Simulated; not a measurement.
# Ni3B6Yb2, PBE +U: a self-consistent calculation at fixed positions

Program: an electronic-structure code (development build), plane waves with its own PAW datasets. The cell is strained, with displaced atoms. It was generated, and needn't be a real material.

## Input

Lengths are in Å, energies in eV and positions fractional. Keys for the starting density, mixing and convergence are left out.

```yaml
crystal:
  lattice:
    - [3.850085, 4.302061, 0.021826]
    - [3.843305, -4.29605, 0.017974]
    - [-0.017967, -0.001541, -3.470403]
  atoms:
    - { symbol: Ni, position: [0.234872, 0.23451, 0.015487], spin: 2.0 }
    - { symbol: Ni, position: [0.758286, 0.749816, 0.971729], spin: 2.0 }
    - { symbol: B, position: [0.377853, 0.058743, 0.505646] }
    - { symbol: B, position: [0.607922, 0.93789, 0.474648] }
    - { symbol: B, position: [0.080018, 0.40051, 0.49134] }
    - { symbol: B, position: [0.91379, 0.592779, 0.465512] }
    - { symbol: B, position: [0.368338, 0.375352, 0.485658] }
    - { symbol: B, position: [0.635528, 0.642984, 0.474643] }
    - { symbol: Yb, position: [0.266699, 0.737724, 0.991847], spin: 1.0 }
    - { symbol: Yb, position: [0.721739, 0.273546, 0.003383], spin: 1.0 }
    - { symbol: Ni, position: [0.008498, 0.997154, 0.517125], spin: 2.0 }
kpoints:
  mp_grid: { grid: [3, 3, 5], shift: [0.5, 0.5, 0.5] }
magnetization:
  spin_polarized: true
scf:
  occupations: { method: fermi_dirac, width: 0.1089 }
hamiltonian:
  pseudopotentials: { kind: paw }
  xc: pbe
  hubbard:
    sites:
      - { species: Ni, l: d, u_eff: 3.09 }
      - { species: Yb, l: f, u_eff: 3.01 }
    projectors: all-electron-ortho-atomic
basis:
  ecutwfc: 420
```

## Result

- Free energy: -46042.3314 eV per cell, -4185.6665 eV per atom (its zero depends on the PAW datasets)
- Energy extrapolated to zero smearing: -46042.2062 eV per cell
- Valence electrons: 120
- k-points at the start of the run: 23
- Spin: collinear, with every site's spin moment under 0.01 μB

Electrons near each atom are the smooth valence density's integral over a sphere (radii in Å: Ni 1.38, B 1.15, Yb 1.40). The spheres may overlap, only waves up to 11 Å⁻¹ are summed, and the values aren't ionic charges.

| Atom | Electrons |
|---|---|
| Ni 1 | 18.37 |
| Ni 2 | 18.42 |
| B 3 | 3.27 |
| B 4 | 3.27 |
| B 5 | 3.34 |
| B 6 | 3.39 |
| B 7 | 3.22 |
| B 8 | 3.40 |
| Yb 9 | 22.25 |
| Yb 10 | 22.25 |
| Ni 11 | 17.96 |

Long-wave Fourier components of the smooth valence density, as its integral over the cell times exp(-iG·r), in electrons:

| h k l | d, Å | Re | Im |
|---|---|---|---|
| 1 0 0 | 5.738 | 10.3 | -1.10 |
| 0 1 0 | 5.729 | 10.6 | 0.70 |
| 1 -1 0 | 4.299 | 9.35 | -4.58 |
| 1 1 0 | 3.846 | 14.8 | -2.97 |
| 0 0 1 | 3.470 | 39.8 | 2.13 |
| 1 0 -1 | 2.980 | -12.5 | -0.95 |
| 0 1 -1 | 2.978 | -9.72 | -2.01 |
| 0 1 1 | 2.959 | -19.0 | 1.42 |
| 1 0 1 | 2.958 | -16.7 | 1.99 |
| 2 0 0 | 2.869 | -42.4 | -4.73 |
| 0 2 0 | 2.864 | -41.5 | 0.18 |
| 1 -1 -1 | 2.701 | -17.1 | -3.88 |
| 1 -1 1 | 2.699 | -17.1 | -0.15 |
| 2 -1 0 | 2.687 | 25.1 | -0.43 |

This state isn't known to be the ground state.
